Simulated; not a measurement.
# Ru2AlNb, a composed functional: a self-consistent calculation at fixed positions

Program: an electronic-structure code (development build), plane waves with its own PAW datasets. The cell is strained, with displaced atoms. It was generated, and needn't be a real material.

## Input

Lengths are in Å, energies in eV and positions fractional. Keys for the starting density, mixing and convergence are left out.

```yaml
crystal:
  lattice:
    - [0.001389, 3.005738, 3.104134]
    - [3.120826, -0.013842, 3.119365]
    - [3.083186, 2.983328, 0.023799]
  atoms:
    - { symbol: Ru, position: [0.255581, 0.27966, 0.26061] }
    - { symbol: Ru, position: [0.741665, 0.766811, 0.699708] }
    - { symbol: Al, position: [0.029172, 0.971157, 0.949389] }
    - { symbol: Nb, position: [0.536705, 0.46364, 0.48314] }
kpoints:
  mp_grid: { grid: [5, 5, 5], shift: [0.5, 0.0, 0.0] }
magnetization:
  spin_polarized: false
scf:
  occupations: { method: fermi_dirac, width: 0.0184 }
  lower_state_search: "off"
hamiltonian:
  pseudopotentials: { kind: paw }
  xc: { exchange: r2scan, correlation: pbe }
basis:
  ecutwfc: 500
```

## Result

- Free energy: -16885.4246 eV per cell, -4221.3562 eV per atom (its zero depends on the PAW datasets)
- Energy extrapolated to zero smearing: -16885.4242 eV per cell
- Valence electrons: 48
- k-points at the start of the run: 63
- Spin: not polarised

Electrons near each atom are the smooth valence density's integral over a sphere (radii in Å: Ru 1.40, Al 1.40, Nb 1.40). The spheres may overlap, only waves up to 11 Å⁻¹ are summed, and the values aren't ionic charges.

| Atom | Electrons |
|---|---|
| Ru 1 | 15.55 |
| Ru 2 | 15.49 |
| Al 3 | 2.66 |
| Nb 4 | 11.66 |

Long-wave Fourier components of the smooth valence density, as the integral over the cell of the density times exp(-iG·r), in electrons:

| h k l | d, Å | Re | Im |
|---|---|---|---|
| 0 1 0 | 3.566 | -7.76 | -1.53 |
| 1 1 1 | 3.544 | -0.96 | -0.61 |
| 1 0 0 | 3.544 | -7.80 | 1.64 |
| 0 0 1 | 3.509 | -11.2 | -1.06 |
| 0 1 1 | 3.101 | -12.3 | 3.10 |
| 1 1 0 | 3.100 | -12.1 | 2.73 |
| 1 0 1 | 3.001 | -11.5 | -3.31 |
| 1 2 1 | 2.206 | 16.6 | -0.62 |
| 1 0 -1 | 2.179 | 17.0 | -2.90 |
| 1 -1 0 | 2.170 | 16.7 | 0.17 |
| 2 1 1 | 2.159 | 16.4 | -0.59 |
| 0 1 -1 | 2.153 | 16.4 | -2.90 |
| 1 1 2 | 2.144 | 15.3 | 2.09 |
| 0 2 1 | 1.876 | -0.12 | -2.26 |

This state isn't known to be the ground state.
